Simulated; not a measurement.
# Cl8Ce6Ni, PBE: a self-consistent calculation at fixed positions

Program: an electronic-structure code (development build), plane waves with its own PAW datasets. The cell is a known structure type with other elements put in, then strained and with its atoms displaced. It was generated, and needn't be a real material.

## Input

Lengths are in Å, energies in eV and positions fractional. Keys for the starting density, mixing and convergence are left out.

```yaml
crystal:
  lattice:
    - [-0.017334, 5.801798, 5.753891]
    - [5.763842, 0.007951, 5.728605]
    - [5.788884, 5.801555, -0.017091]
  atoms:
    - { symbol: Cl, position: [0.750798, 0.24527, 0.256009] }
    - { symbol: Cl, position: [0.249334, 0.751408, 0.243624] }
    - { symbol: Cl, position: [0.242407, 0.743206, 0.773882] }
    - { symbol: Cl, position: [0.749183, 0.230216, 0.755315] }
    - { symbol: Cl, position: [0.228775, 0.241611, 0.769342] }
    - { symbol: Cl, position: [0.748189, 0.761903, 0.240014] }
    - { symbol: Cl, position: [0.244462, 0.255484, 0.25303] }
    - { symbol: Cl, position: [0.753696, 0.749109, 0.761735] }
    - { symbol: Ce, position: [0.509909, 0.003686, 0.979535] }
    - { symbol: Ce, position: [0.49553, 0.025384, 0.489562] }
    - { symbol: Ce, position: [0.000761, 0.502265, 0.496417] }
    - { symbol: Ce, position: [0.988755, 0.519518, 0.994225] }
    - { symbol: Ce, position: [0.513565, 0.493828, 0.006171] }
    - { symbol: Ce, position: [0.008869, 0.996996, 0.488646] }
    - { symbol: Ni, position: [0.001718, 0.006999, 0.997639] }
kpoints:
  mp_grid: { grid: [3, 3, 3], shift: [0.0, 0.5, 0.0] }
magnetization:
  spin_polarized: false
scf:
  occupations: { method: fermi_dirac }
  lower_state_search: "off"
hamiltonian:
  pseudopotentials: { kind: paw }
  xc: pbe
basis:
  ecutwfc: 420
```

## Result

- Free energy: -53947.8036 eV per cell, -3596.5202 eV per atom (its zero depends on the PAW datasets)
- Energy extrapolated to zero smearing: -53946.9985 eV per cell
- Valence electrons: 146
- k-points at the start of the run: 14
- Spin: not polarised

Electrons near each atom are the smooth valence density's integral over a sphere (radii in Å: Cl 1.28, Ce 1.40, Ni 1.38). The spheres may overlap, only waves up to 11 Å⁻¹ are summed, and the values aren't ionic charges.

| Atom | Electrons |
|---|---|
| Cl 1 | 6.30 |
| Cl 2 | 6.28 |
| Cl 3 | 6.26 |
| Cl 4 | 6.28 |
| Cl 5 | 6.27 |
| Cl 6 | 6.26 |
| Cl 7 | 6.34 |
| Cl 8 | 6.38 |
| Ce 9 | 9.43 |
| Ce 10 | 9.40 |
| Ce 11 | 9.39 |
| Ce 12 | 9.43 |
| Ce 13 | 9.40 |
| Ce 14 | 9.40 |
| Ni 15 | 17.07 |

Long-wave Fourier components of the smooth valence density, as its integral over the cell times exp(-iG·r), in electrons:

| h k l | d, Å | Re | Im |
|---|---|---|---|
| 1 0 0 | 6.688 | 18.3 | 1.17 |
| 0 0 1 | 6.687 | 19.4 | -0.19 |
| 1 1 1 | 6.661 | 16.7 | -2.73 |
| 0 1 0 | 6.649 | 18.1 | -1.34 |
| 1 0 1 | 5.798 | -1.44 | 2.19 |
| 0 1 1 | 5.785 | -1.35 | 3.00 |
| 1 1 0 | 5.750 | -1.22 | 1.75 |
| 1 1 2 | 4.098 | 1.62 | -2.45 |
| 1 0 -1 | 4.093 | 2.02 | 0.77 |
| 1 -1 0 | 4.092 | 1.76 | -1.65 |
| 2 1 1 | 4.085 | 1.82 | -2.05 |
| 0 1 -1 | 4.080 | 1.89 | 1.16 |
| 1 2 1 | 4.063 | 1.32 | -3.65 |
| 2 0 1 | 3.495 | 13.6 | -0.77 |

This state isn't known to be the ground state.
